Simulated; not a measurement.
# F2Se2Nd2, PBE +U: a self-consistent calculation at fixed positions

Program: an electronic-structure code (development build), plane waves with its own PAW datasets. The cell is a known structure type with other elements put in, then strained and with its atoms displaced. It was generated, and needn't be a real material.

## Input

Lengths are in Å, energies in eV and positions fractional. Keys for the starting density, mixing and convergence are left out.

```yaml
crystal:
  lattice:
    - [4.042848, -0.009188, 0.101113]
    - [-0.009188, 4.192201, 0.04032]
    - [0.176758, 0.070484, 7.29082]
  atoms:
    - { symbol: F, position: [0.746273, 0.214534, 0.008544] }
    - { symbol: F, position: [0.261104, 0.737565, 0.997631] }
    - { symbol: Se, position: [0.25412, 0.25979, 0.653168] }
    - { symbol: Se, position: [0.758108, 0.739523, 0.369422] }
    - { symbol: Nd, position: [0.240104, 0.236671, 0.231197], spin: 3, spin_axis: [0.02424, 0.00966, 0.99966] }
    - { symbol: Nd, position: [0.737439, 0.734082, 0.755017], spin: -3, spin_axis: [0.02424, 0.00966, 0.99966] }
kpoints:
  mp_grid: { grid: [5, 4, 3], shift: [0.0, 0.5, 0.0] }
magnetization:
  noncollinear: true
  spin_orbit: false
scf:
  occupations: { method: fermi_dirac, width: 0.0206 }
hamiltonian:
  pseudopotentials: { kind: paw }
  xc: pbe
  hubbard:
    projectors: all-electron-ortho-atomic
    sites: [{ species: Nd, l: f, u_eff: 3.84 }]
basis:
  ecutwfc: 420
```

## Result

- Free energy: -27225.9823 eV per cell, -4537.6637 eV per atom (its zero depends on the PAW datasets)
- Energy extrapolated to zero smearing: -27225.9823 eV per cell
- Valence electrons: 74
- k-points at the start of the run: 60
- Spin: spinor wavefunctions
- Total spin moment of the cell: about (0.1, 0.0, 2.0) μB

Electrons near each atom are the smooth valence density's integral over a sphere (radii in Å: F 0.96, Se 1.40, Nd 1.40). The spheres may overlap, only waves up to 11 Å⁻¹ are summed, and the values aren't ionic charges. The spin moments are the program's own, under a smooth weight round each atom that overlaps its neighbours', so an atom can show some of a neighbour's spin and they needn't add up to the total.

| Atom | Electrons | Spin moment (x, y, z), μB |
|---|---|---|
| F 1 | 6.67 | 0.00, 0.00, 0.01 |
| F 2 | 6.68 | 0.00, 0.00, 0.00 |
| Se 3 | 15.15 | 0.00, 0.00, 0.00 |
| Se 4 | 15.16 | 0.00, 0.00, -0.02 |
| Nd 5 | 11.30 | 0.07, 0.03, 2.84 |
| Nd 6 | 11.37 | -0.02, -0.01, -0.95 |

Eigenvalues of the Hubbard occupation matrices (spin and orbital together):

- Nd 5 4f: 0.00 0.00 0.01 0.01 0.01 0.01 0.01 0.01 0.02 0.02 0.03 1.00 1.00 1.00
- Nd 6 4f: 0.00 0.01 0.01 0.01 0.01 0.02 0.02 0.02 0.02 0.03 0.03 1.00 1.00 1.00

Long-wave Fourier components of the smooth valence density, as the integral over the cell of the density times exp(-iG·r), in electrons:

| h k l | d, Å | Re | Im |
|---|---|---|---|
| 0 0 1 | 7.283 | -3.47 | 1.16 |
| 0 1 0 | 4.192 | -0.91 | 0.14 |
| 1 0 0 | 4.039 | -0.39 | 0.01 |
| 0 1 1 | 3.664 | 4.65 | -3.50 |
| 0 0 2 | 3.642 | -8.91 | -1.10 |
| 1 0 1 | 3.609 | 2.85 | -3.85 |
| 0 1 -1 | 3.603 | -0.94 | -0.31 |
| 1 0 -1 | 3.461 | -4.58 | -0.18 |
| 1 -1 0 | 2.916 | 23.3 | 0.74 |
| 1 1 0 | 2.901 | -23.0 | 0.14 |
| 0 1 2 | 2.776 | -21.3 | 2.51 |
| 1 0 2 | 2.773 | -21.3 | 3.39 |
| 1 1 1 | 2.741 | 21.7 | -0.33 |
| 1 -1 1 | 2.728 | -23.3 | 3.60 |

This state isn't known to be the ground state. An open f shell has many self-consistent states, and a run often ends in a higher one.
